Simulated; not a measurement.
# RuNb, PBE with spin-orbit coupling: a self-consistent calculation at fixed positions

Program: an electronic-structure code (development build), plane waves with its own PAW datasets. The cell is a known structure type with other elements put in, at an estimated volume. It was generated, and needn't be a real material.

## Input

Lengths are in Å, energies in eV and positions fractional. Keys for the starting density, mixing and convergence are left out.

```yaml
crystal:
  lattice:
    - [3.131329, 0.0, 0.0]
    - [0.0, 3.131329, 0.0]
    - [0.0, 0.0, 3.131329]
  atoms:
    - { symbol: Ru, position: [0.0, 0.0, 0.0], spin: 2, spin_axis: [0.0, 0.0, 1.0] }
    - { symbol: Nb, position: [0.5, 0.5, 0.5], spin: 1, spin_axis: [0.0, 0.0, 1.0] }
kpoints:
  mp_grid: { grid: [6, 6, 6], shift: [0.5, 0.5, 0.5] }
magnetization:
  noncollinear: true
  spin_orbit: true
scf:
  occupations: { method: fermi_dirac }
hamiltonian:
  pseudopotentials: { kind: paw_fr }
  xc: pbe
basis:
  ecutwfc: 420
```

## Result

- Free energy: -10433.8917 eV per cell, -5216.9459 eV per atom (its zero depends on the PAW datasets)
- Energy extrapolated to zero smearing: -10433.8460 eV per cell
- Valence electrons: 29
- k-points at the start of the run: 18
- Spin: spinor wavefunctions, with every site's spin moment under 0.01 μB

Electrons near each atom are the smooth valence density's integral over a sphere (radii in Å: Ru 1.40, Nb 1.40). The spheres may overlap, only waves up to 11 Å⁻¹ are summed, and the values aren't ionic charges.

| Atom | Electrons |
|---|---|
| Ru 1 | 15.40 |
| Nb 2 | 11.55 |

Long-wave Fourier components of the smooth valence density, as its integral over the cell times exp(-iG·r), in electrons:

| h k l | d, Å | Re | Im |
|---|---|---|---|
| 0 0 1 | 3.131 | 2.94 | 0.00 |
| 0 1 0 | 3.131 | 2.94 | 0.00 |
| 1 0 0 | 3.131 | 2.94 | 0.00 |
| 0 1 1 | 2.214 | 11.2 | 0.00 |
| 0 1 -1 | 2.214 | 11.2 | 0.00 |
| 1 0 1 | 2.214 | 11.2 | 0.00 |
| 1 0 -1 | 2.214 | 11.2 | 0.00 |
| 1 1 0 | 2.214 | 11.2 | 0.00 |
| 1 -1 0 | 2.214 | 11.2 | 0.00 |
| 1 1 1 | 1.808 | 1.75 | 0.00 |
| 1 1 -1 | 1.808 | 1.75 | 0.00 |
| 1 -1 1 | 1.808 | 1.75 | 0.00 |
| 1 -1 -1 | 1.808 | 1.75 | 0.00 |
| 0 0 2 | 1.566 | 5.51 | 0.00 |

This state isn't known to be the ground state.
